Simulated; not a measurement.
# Se6Fe2P2, PBE0: a self-consistent calculation at fixed positions

Program: an electronic-structure code (development build), plane waves with its own PAW datasets. The cell is a crystal's, with a point defect. It was generated, and needn't be a real material.

## Input

Lengths are in Å, energies in eV and positions fractional. Keys for the starting density, mixing and convergence are left out.

```yaml
crystal:
  lattice:
    - [6.362345, 0.003857, -0.067369]
    - [-3.177833, 5.340221, 0.016686]
    - [-3.251031, 1.75811, 6.688519]
  atoms:
    - { symbol: Se, position: [0.539301, 0.443936, 0.672785] }
    - { symbol: Fe, position: [0.820946, 0.151378, 0.479985] }
    - { symbol: Fe, position: [0.185263, 0.837484, 0.500561] }
    - { symbol: Se, position: [0.583826, 0.064052, 0.752115] }
    - { symbol: Se, position: [0.961149, 0.774668, 0.754111] }
    - { symbol: P, position: [0.261303, 0.432797, 0.770111] }
    - { symbol: P, position: [0.449003, 0.563112, 0.329524] }
    - { symbol: Se, position: [0.40699, 0.937425, 0.221467] }
    - { symbol: Se, position: [0.066612, 0.262853, 0.234768] }
    - { symbol: Se, position: [0.761493, 0.585088, 0.247156] }
kpoints:
  mp_grid: { grid: [2, 2, 2], shift: [0, 0, 0] }
magnetization:
  spin_polarized: false
scf:
  occupations: { method: fermi_dirac, width: 0.0101 }
hamiltonian:
  pseudopotentials: { kind: paw }
  xc: pbe0
basis:
  ecutwfc: 420
```

## Result

The hybrid ran on the mesh above. Its free energy and density were then corrected to a 4×4×3 mesh, by adding the change that a PBE run showed between the two meshes.

- Free energy: -43290.1687 eV per cell, -4329.0169 eV per atom (its zero depends on the PAW datasets)
- Valence electrons: 138
- k-points at the start of the run: 8
- Spin: not polarised

Electrons near each atom are the smooth valence density's integral over a sphere (radii in Å: Se 1.40, Fe 1.40, P 1.39). The spheres may overlap, only waves up to 11 Å⁻¹ are summed, and the values aren't ionic charges.

| Atom | Electrons |
|---|---|
| Se 1 | 15.39 |
| Fe 2 | 15.19 |
| Fe 3 | 15.23 |
| Se 4 | 14.99 |
| Se 5 | 14.92 |
| P 6 | 4.42 |
| P 7 | 4.92 |
| Se 8 | 15.04 |
| Se 9 | 15.07 |
| Se 10 | 15.01 |

Long-wave Fourier components of the smooth valence density, as its integral over the cell times exp(-iG·r), in electrons:

| h k l | d, Å | Re | Im |
|---|---|---|---|
| 0 0 1 | 6.659 | -32.7 | -2.73 |
| 1 -1 -1 | 5.290 | -9.58 | -2.09 |
| 1 0 0 | 5.246 | -1.48 | 9.28 |
| 0 1 0 | 5.169 | 11.0 | 2.50 |
| 1 0 -1 | 4.841 | 3.63 | 7.93 |
| 1 -1 0 | 4.763 | -10.5 | -14.3 |
| 0 1 1 | 4.699 | -10.6 | 3.21 |
| 1 -1 -2 | 3.714 | -3.00 | 17.3 |
| 0 1 -1 | 3.660 | -1.46 | -1.41 |
| 1 0 1 | 3.649 | -12.1 | -12.1 |
| 0 0 2 | 3.330 | -42.4 | -10.0 |
| 1 0 -2 | 3.260 | 16.1 | -19.5 |
| 1 -1 1 | 3.202 | 19.7 | 6.05 |
| 0 1 2 | 3.190 | 8.12 | 3.56 |

This state isn't known to be the ground state.
